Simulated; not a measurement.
# Ni2P, a composed functional: a self-consistent calculation at fixed positions

Program: an electronic-structure code (development build), plane waves with its own PAW datasets. The cell is a known structure type with other elements put in, at an estimated volume. It was generated, and needn't be a real material.

## Input

Lengths are in Å, energies in eV and positions fractional. Keys for the starting density, mixing and convergence are left out.

```yaml
crystal:
  lattice:
    - [0.0, 2.643692, 2.643692]
    - [2.643692, 0.0, 2.643692]
    - [2.643692, 2.643692, 0.0]
  atoms:
    - { symbol: Ni, position: [0.25, 0.25, 0.25] }
    - { symbol: Ni, position: [0.75, 0.75, 0.75] }
    - { symbol: P, position: [0.0, 0.0, 0.0] }
kpoints:
  mp_grid: { grid: [6, 6, 6], shift: [0.0, 0.0, 0.0] }
magnetization:
  spin_polarized: false
scf:
  occupations: { method: fermi_dirac }
  lower_state_search: "off"
hamiltonian:
  pseudopotentials: { kind: paw }
  xc: { exchange: { slater: 0.73, pbe: 0.27 }, correlation: lda }
basis:
  ecutwfc: 420
```

## Result

- Free energy: -12338.6757 eV per cell, -4112.8919 eV per atom (its zero depends on the PAW datasets)
- Energy extrapolated to zero smearing: -12338.6389 eV per cell
- Valence electrons: 41
- k-points at the start of the run: 16
- Spin: not polarised

Electrons near each atom are the smooth valence density's integral over a sphere (radii in Å: Ni 1.38, P 1.39). The spheres may overlap, only waves up to 11 Å⁻¹ are summed, and the values aren't ionic charges.

| Atom | Electrons |
|---|---|
| Ni 1 | 18.14 |
| Ni 2 | 18.14 |
| P 3 | 5.13 |

Long-wave Fourier components of the smooth valence density, as the integral over the cell of the density times exp(-iG·r), in electrons:

| h k l | d, Å | Re | Im |
|---|---|---|---|
| 0 0 1 | 3.053 | 1.81 | 0.00 |
| 0 1 0 | 3.053 | 1.81 | 0.00 |
| 1 0 0 | 3.053 | 1.81 | 0.00 |
| 1 1 1 | 3.053 | 1.81 | 0.00 |
| 0 1 1 | 2.644 | -24.2 | 0.00 |
| 1 0 1 | 2.644 | -24.2 | 0.00 |
| 1 1 0 | 2.644 | -24.2 | 0.00 |
| 0 1 -1 | 1.869 | 19.9 | 0.00 |
| 1 0 -1 | 1.869 | 19.9 | 0.00 |
| 1 1 2 | 1.869 | 19.9 | 0.00 |
| 1 2 1 | 1.869 | 19.9 | 0.00 |
| 1 -1 0 | 1.869 | 19.9 | 0.00 |
| 2 1 1 | 1.869 | 19.9 | 0.00 |
| 0 1 2 | 1.594 | -0.19 | 0.00 |

This state isn't known to be the ground state. Spin polarisation was switched off, and a magnetic state may lie much lower.
